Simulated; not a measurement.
# Na2V2F4O4, r2SCAN: a self-consistent calculation at fixed positions

Program: an electronic-structure code (development build), plane waves with its own PAW datasets. The cell is strained, with displaced atoms. It was generated, and needn't be a real material.

## Input

Lengths are in Å, energies in eV and positions fractional. Keys for the starting density, mixing and convergence are left out.

```yaml
crystal:
  lattice:
    - [6.51164983, -0.10408713, -0.05296575]
    - [-0.0583955, 3.68220451, 0.04964486]
    - [-2.60381882, 0.13437305, 7.03828492]
  atoms:
    - { symbol: Na, position: [0.67191797, 0.76933906, 0.22632473] }
    - { symbol: Na, position: [0.36438172, 0.24296968, 0.7791861] }
    - { symbol: V, position: [0.13034109, 0.23885326, 0.22948689] }
    - { symbol: V, position: [0.86221519, 0.75412775, 0.77853374] }
    - { symbol: F, position: [0.59157245, 0.71656958, 0.88153752] }
    - { symbol: F, position: [0.37943855, 0.21753117, 0.1290748] }
    - { symbol: F, position: [0.12400767, 0.77889832, 0.74467572] }
    - { symbol: F, position: [0.84416264, 0.24966588, 0.23836401] }
    - { symbol: O, position: [0.90631849, 0.2276864, 0.84926455] }
    - { symbol: O, position: [0.10471913, 0.72676177, 0.14250115] }
    - { symbol: O, position: [0.7232473, 0.74703275, 0.56664995] }
    - { symbol: O, position: [0.28784335, 0.24389796, 0.44987282] }
kpoints:
  mp_grid: { grid: [3, 5, 3], shift: [0.5, 0.0, 0.5] }
magnetization:
  spin_polarized: false
scf:
  occupations: { method: gaussian, width: 0.0128 }
  lower_state_search: "off"
hamiltonian:
  pseudopotentials: { kind: paw }
  xc: r2scan
basis:
  ecutwfc: 500
```

## Result

- Free energy: -14335.0943 eV per cell, -1194.5912 eV per atom (its zero depends on the PAW datasets)
- Energy extrapolated to zero smearing: -14335.0943 eV per cell
- Valence electrons: 96
- k-points at the start of the run: 23
- Spin: not polarised

Electrons near each atom are the smooth valence density's integral over a sphere (radii in Å: Na 1.40, V 1.40, F 0.96, O 0.95). The spheres may overlap, only waves up to 11 Å⁻¹ are summed, and the values aren't ionic charges.

| Atom | Electrons |
|---|---|
| Na 1 | 8.40 |
| Na 2 | 8.33 |
| V 3 | 13.62 |
| V 4 | 14.24 |
| F 5 | 6.71 |
| F 6 | 6.70 |
| F 7 | 6.76 |
| F 8 | 6.76 |
| O 9 | 5.68 |
| O 10 | 5.64 |
| O 11 | 5.82 |
| O 12 | 5.69 |

Long-wave Fourier components of the smooth valence density, as its integral over the cell times exp(-iG·r), in electrons:

| h k l | d, Å | Re | Im |
|---|---|---|---|
| 0 0 1 | 7.015 | 12.5 | 0.32 |
| 1 0 0 | 6.088 | 10.5 | 1.03 |
| 1 0 -1 | 5.705 | 8.97 | 1.05 |
| 1 0 1 | 3.957 | -5.87 | -0.41 |
| 0 1 0 | 3.680 | 3.19 | -0.14 |
| 1 0 -2 | 3.649 | -8.98 | -0.49 |
| 0 0 2 | 3.507 | -37.3 | -0.81 |
| 0 1 1 | 3.295 | -18.5 | -0.29 |
| 2 0 -1 | 3.243 | 26.6 | -5.21 |
| 0 1 -1 | 3.224 | 18.3 | 0.72 |
| 1 -1 0 | 3.178 | 26.2 | -2.65 |
| 1 -1 -1 | 3.151 | -17.0 | -2.36 |
| 1 1 0 | 3.121 | -24.3 | -0.06 |
| 2 0 0 | 3.044 | -11.4 | 1.45 |

This state isn't known to be the ground state.
